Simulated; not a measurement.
# Ge4Pt4Se4, PBEsol: a self-consistent calculation at fixed positions

Program: an electronic-structure code (development build), plane waves with its own PAW datasets. The cell is strained, with displaced atoms. It was generated, and needn't be a real material.

## Input

Lengths are in Å, energies in eV and positions fractional. Keys for the starting density, mixing and convergence are left out.

```yaml
crystal:
  lattice:
    - [5.905562, 0.001726, 0.00426]
    - [0.001742, 5.975764, -0.004094]
    - [0.004244, -0.00404, 5.853582]
  atoms:
    - { symbol: Ge, position: [0.374821, 0.134213, 0.622548] }
    - { symbol: Ge, position: [0.602468, 0.84976, 0.133721] }
    - { symbol: Ge, position: [0.135805, 0.116281, 0.134703] }
    - { symbol: Ge, position: [0.888575, 0.844533, 0.590457] }
    - { symbol: Pt, position: [0.999807, 0.748444, 0.996425] }
    - { symbol: Pt, position: [0.000741, 0.256854, 0.488394] }
    - { symbol: Pt, position: [0.492115, 0.728594, 0.462294] }
    - { symbol: Pt, position: [0.520585, 0.268256, 0.018356] }
    - { symbol: Se, position: [0.610925, 0.382691, 0.397614] }
    - { symbol: Se, position: [0.362313, 0.625201, 0.863758] }
    - { symbol: Se, position: [0.900339, 0.373821, 0.883491] }
    - { symbol: Se, position: [0.106217, 0.597894, 0.372767] }
kpoints:
  mp_grid: { grid: [3, 3, 3], shift: [0.0, 0.5, 0.0] }
magnetization:
  spin_polarized: false
scf:
  occupations: { method: gaussian, width: 0.268 }
  lower_state_search: "off"
hamiltonian:
  pseudopotentials: { kind: paw }
  xc: pbesol
basis:
  ecutwfc: 420
```

## Result

- Free energy: -88249.8528 eV per cell, -7354.1544 eV per atom (its zero depends on the PAW datasets)
- Energy extrapolated to zero smearing: -88249.8418 eV per cell
- Valence electrons: 192
- k-points at the start of the run: 14
- Spin: not polarised

Electrons near each atom are the smooth valence density's integral over a sphere (radii in Å: Ge 1.40, Pt 1.40, Se 1.40). The spheres may overlap, only waves up to 11 Å⁻¹ are summed, and the values aren't ionic charges.

| Atom | Electrons |
|---|---|
| Ge 1 | 13.03 |
| Ge 2 | 13.43 |
| Ge 3 | 13.20 |
| Ge 4 | 13.09 |
| Pt 5 | 17.36 |
| Pt 6 | 17.48 |
| Pt 7 | 17.63 |
| Pt 8 | 17.27 |
| Se 9 | 15.67 |
| Se 10 | 15.33 |
| Se 11 | 15.35 |
| Se 12 | 15.61 |

Long-wave Fourier components of the smooth valence density, as the integral over the cell of the density times exp(-iG·r), in electrons:

| h k l | d, Å | Re | Im |
|---|---|---|---|
| 0 1 0 | 5.976 | -15.0 | 1.32 |
| 1 0 0 | 5.906 | 1.65 | -3.64 |
| 0 0 1 | 5.854 | -3.77 | -7.92 |
| 1 1 0 | 4.202 | 1.66 | -1.74 |
| 1 -1 0 | 4.199 | -1.50 | -1.58 |
| 0 1 -1 | 4.184 | 0.54 | 2.41 |
| 0 1 1 | 4.179 | 3.90 | -0.82 |
| 1 0 1 | 4.160 | 2.26 | 2.83 |
| 1 0 -1 | 4.154 | -1.65 | -4.53 |
| 1 -1 1 | 3.415 | -3.61 | -17.2 |
| 1 1 1 | 3.413 | -1.04 | 15.0 |
| 1 1 -1 | 3.413 | 5.37 | 11.3 |
| 1 -1 -1 | 3.409 | -6.47 | -10.7 |
| 0 2 0 | 2.988 | -44.7 | -0.18 |

This state isn't known to be the ground state.
